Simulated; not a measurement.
# Gd4Ce4Co4, r2SCAN: a self-consistent calculation at fixed positions

Program: an electronic-structure code (development build), plane waves with its own PAW datasets. The cell is disordered. It was generated, and needn't be a real material.

## Input

Lengths are in Å, energies in eV and positions fractional. Keys for the starting density, mixing and convergence are left out.

```yaml
crystal:
  lattice:
    - [7.162367, -0.30126, -0.355259]
    - [-0.118581, 6.783857, -0.698677]
    - [-0.097274, -0.736428, 6.13286]
  atoms:
    - { symbol: Gd, position: [0.181983, 0.558237, 0.366158] }
    - { symbol: Gd, position: [0.566082, 0.36667, 0.325824] }
    - { symbol: Gd, position: [0.272031, 0.291276, 0.916394] }
    - { symbol: Gd, position: [0.663018, 0.18019, 0.762347] }
    - { symbol: Ce, position: [0.450011, 0.690182, 0.806309] }
    - { symbol: Ce, position: [0.293036, 0.022837, 0.436736] }
    - { symbol: Ce, position: [0.956733, 0.027843, 0.077694] }
    - { symbol: Ce, position: [0.836379, 0.760906, 0.589843] }
    - { symbol: Co, position: [0.657095, 0.984225, 0.326053] }
    - { symbol: Co, position: [0.940995, 0.467721, 0.953152] }
    - { symbol: Co, position: [0.912214, 0.345489, 0.526613] }
    - { symbol: Co, position: [0.717128, 0.66074, 0.139845] }
kpoints:
  mp_grid: { grid: [3, 3, 3], shift: [0.5, 0.5, 0.5] }
magnetization:
  spin_polarized: false
scf:
  occupations: { method: fermi_dirac }
  lower_state_search: standard
hamiltonian:
  pseudopotentials: { kind: paw }
  xc: r2scan
basis:
  ecutwfc: 500
```

## Result

- Free energy: -84231.8944 eV per cell, -7019.3245 eV per atom (its zero depends on the PAW datasets)
- Energy extrapolated to zero smearing: -84231.3305 eV per cell
- Valence electrons: 188
- k-points at the start of the run: 14
- Spin: not polarised

Electrons near each atom are the smooth valence density's integral over a sphere (radii in Å: Gd 1.40, Ce 1.40, Co 1.39). The spheres may overlap, only waves up to 11 Å⁻¹ are summed, and the values aren't ionic charges.

| Atom | Electrons |
|---|---|
| Gd 1 | 16.05 |
| Gd 2 | 16.10 |
| Gd 3 | 16.07 |
| Gd 4 | 16.10 |
| Ce 5 | 9.40 |
| Ce 6 | 9.49 |
| Ce 7 | 9.44 |
| Ce 8 | 9.51 |
| Co 9 | 16.76 |
| Co 10 | 16.53 |
| Co 11 | 16.54 |
| Co 12 | 16.69 |

Long-wave Fourier components of the smooth valence density, as its integral over the cell times exp(-iG·r), in electrons:

| h k l | d, Å | Re | Im |
|---|---|---|---|
| 1 0 0 | 7.148 | 0.53 | 31.7 |
| 0 1 0 | 6.638 | -23.7 | -21.4 |
| 0 0 1 | 6.010 | -5.49 | -15.3 |
| 0 1 -1 | 5.054 | -24.9 | 0.46 |
| 1 -1 0 | 5.040 | -13.3 | 8.29 |
| 1 0 -1 | 4.777 | -1.68 | -8.93 |
| 1 1 0 | 4.705 | -23.7 | 7.08 |
| 1 0 1 | 4.442 | 11.7 | 5.46 |
| 1 1 -1 | 4.145 | -21.8 | -12.2 |
| 1 -1 1 | 4.108 | 24.5 | -15.0 |
| 0 1 1 | 4.029 | 6.96 | 2.47 |
| 1 -1 -1 | 3.655 | 27.0 | 9.04 |
| 2 0 0 | 3.574 | -16.5 | -7.34 |
| 1 1 1 | 3.380 | -5.78 | -5.90 |

This state isn't known to be the ground state.
